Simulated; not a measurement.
# Ga4Y2, a composed functional: a self-consistent calculation at fixed positions

Program: an electronic-structure code (development build), plane waves with its own PAW datasets. The cell is strained, with displaced atoms. It was generated, and needn't be a real material.

## Input

Lengths are in Å, energies in eV and positions fractional. Keys for the starting density, mixing and convergence are left out.

```yaml
crystal:
  lattice:
    - [4.160098, -0.001107, -0.000779]
    - [-2.081767, 3.597512, 4.049699]
    - [2.080249, -3.58889, 4.041261]
  atoms:
    - { symbol: Ga, position: [0.318089, 0.070183, 0.432635] }
    - { symbol: Ga, position: [0.354456, 0.563785, 0.897598] }
    - { symbol: Ga, position: [0.655668, 0.378531, 0.073732] }
    - { symbol: Ga, position: [0.681246, 0.929951, 0.590411] }
    - { symbol: "Y", position: [0.005511, 0.986612, 0.004546] }
    - { symbol: "Y", position: [0.001993, 0.483553, 0.476406] }
kpoints:
  mp_grid: { grid: [4, 2, 2], shift: [0, 0, 0] }
magnetization:
  spin_polarized: false
scf:
  occupations: { method: fermi_dirac, width: 0.0131 }
hamiltonian:
  pseudopotentials: { kind: paw }
  xc: { preset: r2scan0, exx: 0.051 }
basis:
  ecutwfc: 500
```

## Result

The hybrid ran on the mesh above. Its free energy and density were then corrected to a 5×4×4 mesh, by adding the change that an r2SCAN run showed between the two meshes.

- Free energy: -22883.8492 eV per cell, -3813.9749 eV per atom (its zero depends on the PAW datasets)
- Valence electrons: 74
- k-points at the start of the run: 12
- Spin: not polarised

Electrons near each atom are the smooth valence density's integral over a sphere (radii in Å: Ga 1.40, Y 1.40). The spheres may overlap, only waves up to 11 Å⁻¹ are summed, and the values aren't ionic charges.

| Atom | Electrons |
|---|---|
| Ga 1 | 12.42 |
| Ga 2 | 12.30 |
| Ga 3 | 12.35 |
| Ga 4 | 12.41 |
| Y 5 | 8.94 |
| Y 6 | 8.90 |

Long-wave Fourier components of the smooth valence density, as its integral over the cell times exp(-iG·r), in electrons:

| h k l | d, Å | Re | Im |
|---|---|---|---|
| 0 1 0 | 5.378 | 1.92 | -3.63 |
| 0 0 1 | 5.367 | -0.59 | 1.72 |
| 0 1 1 | 4.045 | -27.3 | -1.96 |
| 1 -1 0 | 3.700 | 1.07 | -0.20 |
| 1 0 1 | 3.699 | -2.74 | -1.27 |
| 1 -1 1 | 3.601 | -6.97 | 1.18 |
| 1 0 0 | 3.599 | -7.57 | 0.05 |
| 0 1 -1 | 3.593 | -7.79 | -1.21 |
| 1 -2 0 | 2.692 | 24.4 | -5.24 |
| 1 1 1 | 2.690 | 25.3 | 3.19 |
| 0 2 0 | 2.689 | 26.1 | 4.08 |
| 1 -1 -1 | 2.688 | 26.0 | -3.86 |
| 1 0 2 | 2.688 | 25.7 | 0.74 |
| 0 0 2 | 2.683 | 25.6 | 1.07 |

This state isn't known to be the ground state.
